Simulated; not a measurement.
# Co4Cl6, PBE +U: a self-consistent calculation at fixed positions

Program: an electronic-structure code (development build), plane waves with its own PAW datasets. The cell is a known structure type with other elements put in, at an estimated volume. It was generated, and needn't be a real material.

## Input

Lengths are in Å, energies in eV and positions fractional. Keys for the starting density, mixing and convergence are left out.

```yaml
crystal:
  lattice:
    - [3.01845019, 5.22810242, 0.0]
    - [-3.01845019, 5.22810242, 0.0]
    - [0.0, -3.48540229, 5.49508997]
  atoms:
    - { symbol: Co, position: [0.35227, 0.35227, 0.05681], spin: 3.0 }
    - { symbol: Co, position: [0.14773, 0.14773, 0.44319], spin: 3.0 }
    - { symbol: Co, position: [0.64773, 0.64773, 0.94319], spin: -3.0 }
    - { symbol: Co, position: [0.85227, 0.85227, 0.55681], spin: -3.0 }
    - { symbol: Cl, position: [0.944, 0.556, 0.75] }
    - { symbol: Cl, position: [0.25, 0.944, 0.75] }
    - { symbol: Cl, position: [0.556, 0.25, 0.75] }
    - { symbol: Cl, position: [0.056, 0.444, 0.25] }
    - { symbol: Cl, position: [0.75, 0.056, 0.25] }
    - { symbol: Cl, position: [0.444, 0.75, 0.25] }
kpoints:
  mp_grid: { grid: [4, 4, 4], shift: [0.0, 0.0, 0.5] }
magnetization:
  spin_polarized: true
scf:
  occupations: { method: fermi_dirac }
hamiltonian:
  pseudopotentials: { kind: paw }
  xc: pbe
  hubbard:
    projectors: all-electron-ortho-atomic
    sites:
      - { species: Co, l: d, u_eff: 1.31 }
      - { species: Cl, l: p, u_eff: 0.0 }
    v: [{ species: [Co, Cl], l: [d, p], v: 0.4, r_cut: 2.823 }]
basis:
  ecutwfc: 420
```

## Result

- Free energy: -26983.8035 eV per cell, -2698.3803 eV per atom (its zero depends on the PAW datasets)
- Energy extrapolated to zero smearing: -26983.6906 eV per cell
- Valence electrons: 110
- k-points at the start of the run: 10
- Spin: collinear
- Total spin moment of the cell: about 0.0 μB

Electrons near each atom are the smooth valence density's integral over a sphere (radii in Å: Co 1.39, Cl 1.28). The spheres may overlap, only waves up to 11 Å⁻¹ are summed, and the values aren't ionic charges. The spin moments are the program's own, from other spheres that don't overlap.

| Atom | Electrons | Spin moment, μB |
|---|---|---|
| Co 1 | 16.37 | 2.13 |
| Co 2 | 16.37 | 2.13 |
| Co 3 | 16.37 | -2.13 |
| Co 4 | 16.37 | -2.13 |
| Cl 5 | 6.34 | -0.01 |
| Cl 6 | 6.34 | -0.01 |
| Cl 7 | 6.34 | -0.01 |
| Cl 8 | 6.34 | 0.01 |
| Cl 9 | 6.34 | 0.01 |
| Cl 10 | 6.34 | 0.01 |

Long-wave Fourier components of the smooth valence density, as its integral over the cell times exp(-iG·r), in electrons:

| h k l | d, Å | Re | Im |
|---|---|---|---|
| 0 1 -1 | 4.415 | -19.4 | 0.00 |
| 1 1 0 | 4.415 | -19.4 | 0.00 |
| 1 0 -1 | 4.415 | -19.4 | 0.00 |
| 0 1 1 | 3.237 | -41.3 | 0.00 |
| 1 0 1 | 3.237 | -41.3 | 0.00 |
| 1 1 -2 | 3.237 | -41.3 | 0.00 |
| 1 2 -1 | 3.018 | 40.0 | 0.00 |
| 1 -1 0 | 3.018 | 40.0 | 0.00 |
| 2 1 -1 | 3.018 | 40.0 | 0.00 |
| 0 0 2 | 2.748 | 18.0 | 0.00 |
| 1 2 0 | 2.646 | 14.4 | 0.00 |
| 1 2 -2 | 2.646 | -14.4 | 0.00 |
| 1 -1 1 | 2.646 | 14.4 | 0.00 |
| 1 -1 -1 | 2.646 | -14.4 | 0.00 |

This state isn't known to be the ground state.
